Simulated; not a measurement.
# Ge2Rh2Ca, PBE: a self-consistent calculation at fixed positions

Program: an electronic-structure code (development build), plane waves with its own PAW datasets. The cell is a known structure type with other elements put in, then strained and with its atoms displaced. It was generated, and needn't be a real material.

## Input

Lengths are in Å, energies in eV and positions fractional. Keys for the starting density, mixing and convergence are left out.

```yaml
crystal:
  lattice:
    - [-0.008378, 3.859459, 0.037748]
    - [3.795237, -0.008378, -0.003083]
    - [1.897421, 1.876654, -4.980538]
  atoms:
    - { symbol: Ge, position: [0.355517, 0.340958, 0.284793] }
    - { symbol: Ge, position: [0.580805, 0.636339, 0.726381] }
    - { symbol: Rh, position: [0.721032, 0.267782, 0.497602] }
    - { symbol: Rh, position: [0.255146, 0.712695, 0.49782] }
    - { symbol: Ca, position: [0.046888, 0.003832, 0.97482] }
kpoints:
  mp_grid: { grid: [5, 5, 4], shift: [0.5, 0.0, 0.5] }
magnetization:
  spin_polarized: false
scf:
  occupations: { method: fermi_dirac }
  lower_state_search: "off"
hamiltonian:
  pseudopotentials: { kind: paw }
  xc: pbe
basis:
  ecutwfc: 420
```

## Result

- Free energy: -23211.1938 eV per cell, -4642.2388 eV per atom (its zero depends on the PAW datasets)
- Energy extrapolated to zero smearing: -23211.1698 eV per cell
- Valence electrons: 72
- k-points at the start of the run: 50
- Spin: not polarised

Electrons near each atom are the smooth valence density's integral over a sphere (radii in Å: Ge 1.40, Rh 1.40, Ca 1.40). The spheres may overlap, only waves up to 11 Å⁻¹ are summed, and the values aren't ionic charges.

| Atom | Electrons |
|---|---|
| Ge 1 | 14.49 |
| Ge 2 | 14.47 |
| Rh 3 | 17.33 |
| Rh 4 | 17.44 |
| Ca 5 | 8.69 |

Long-wave Fourier components of the smooth valence density, as its integral over the cell times exp(-iG·r), in electrons:

| h k l | d, Å | Re | Im |
|---|---|---|---|
| 0 0 1 | 4.997 | -25.2 | 0.98 |
| 1 0 0 | 3.624 | -12.3 | -5.35 |
| 1 0 1 | 3.576 | -1.41 | -2.42 |
| 0 1 1 | 3.550 | -3.77 | 0.65 |
| 0 1 0 | 3.546 | -10.4 | -1.31 |
| 1 -1 0 | 2.712 | 3.74 | 0.68 |
| 1 1 1 | 2.700 | 3.31 | 0.49 |
| 1 0 -1 | 2.546 | 19.6 | 1.19 |
| 0 1 2 | 2.506 | 16.1 | 1.11 |
| 0 1 -1 | 2.502 | 23.2 | 0.94 |
| 0 0 2 | 2.499 | 6.19 | 3.12 |
| 1 0 2 | 2.498 | 18.9 | 2.00 |
| 1 -1 -1 | 2.398 | 21.2 | -1.79 |
| 1 1 0 | 2.388 | 20.1 | 0.63 |

This state isn't known to be the ground state.
